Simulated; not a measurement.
# H4, a composed functional: a self-consistent calculation at fixed positions

Program: an electronic-structure code (development build), plane waves with its own PAW datasets. The cell is a slab in vacuum. It was generated, and needn't be a real material.

## Input

Lengths are in Å, energies in eV and positions fractional. Keys for the starting density, mixing and convergence are left out.

```yaml
crystal:
  lattice:
    - [1.969955, 0.0, 0.0]
    - [1.010878, -1.705969, 0.0]
    - [0.0, 0.0, 21.81615471]
  atoms:
    - { symbol: H, position: [0.327732, 0.311287, 0.46221196] }
    - { symbol: H, position: [0.352471, 0.337929, 0.61038047] }
    - { symbol: H, position: [0.677474, 0.649181, 0.38961953] }
    - { symbol: H, position: [0.624523, 0.776684, 0.54057801] }
kpoints:
  mp_grid: { grid: [10, 10, 1], shift: [0.5, 0.5, 0.0] }
magnetization:
  spin_polarized: false
scf:
  occupations: { method: gaussian, width: 0.0815 }
  lower_state_search: "off"
hamiltonian:
  pseudopotentials: { kind: paw }
  xc: { exchange: r2scan, correlation: pbesol }
efield:
  axis: 3
  dipole_correction: true
basis:
  ecutwfc: 500
```

## Result

- Free energy: -57.3306 eV per cell, -14.3326 eV per atom (its zero depends on the PAW datasets)
- Energy extrapolated to zero smearing: -57.3290 eV per cell
- Valence electrons: 4
- k-points at the start of the run: 50
- Spin: not polarised

Electrons near each atom are the smooth valence density's integral over a sphere (radii in Å: H 0.66). The spheres may overlap, only waves up to 11 Å⁻¹ are summed, and the values aren't ionic charges.

| Atom | Electrons |
|---|---|
| H 1 | 0.43 |
| H 2 | 0.43 |
| H 3 | 0.42 |
| H 4 | 0.43 |

Long-wave Fourier components of the smooth valence density, as its integral over the cell times exp(-iG·r), in electrons:

| h k l | d, Å | Re | Im |
|---|---|---|---|
| 0 0 1 | 21.816 | -3.43 | 0.02 |
| 0 0 2 | 10.908 | 2.02 | -0.03 |
| 0 0 3 | 7.272 | -0.45 | 0.04 |
| 0 0 4 | 5.454 | -0.63 | -0.03 |
| 0 0 5 | 4.363 | 0.93 | 0.02 |
| 0 0 6 | 3.636 | -0.58 | -0.01 |
| 0 0 7 | 3.117 | 0.02 | -0.01 |
| 0 0 8 | 2.727 | 0.36 | 0.03 |
| 0 0 9 | 2.424 | -0.36 | -0.05 |
| 0 0 10 | 2.182 | 0.05 | 0.06 |
| 0 0 11 | 1.983 | 0.38 | -0.06 |
| 0 0 12 | 1.818 | -0.71 | 0.06 |
| 1 1 0 | 1.717 | -0.50 | 0.05 |
| 1 1 1 | 1.712 | 0.28 | -0.05 |

This state isn't known to be the ground state.
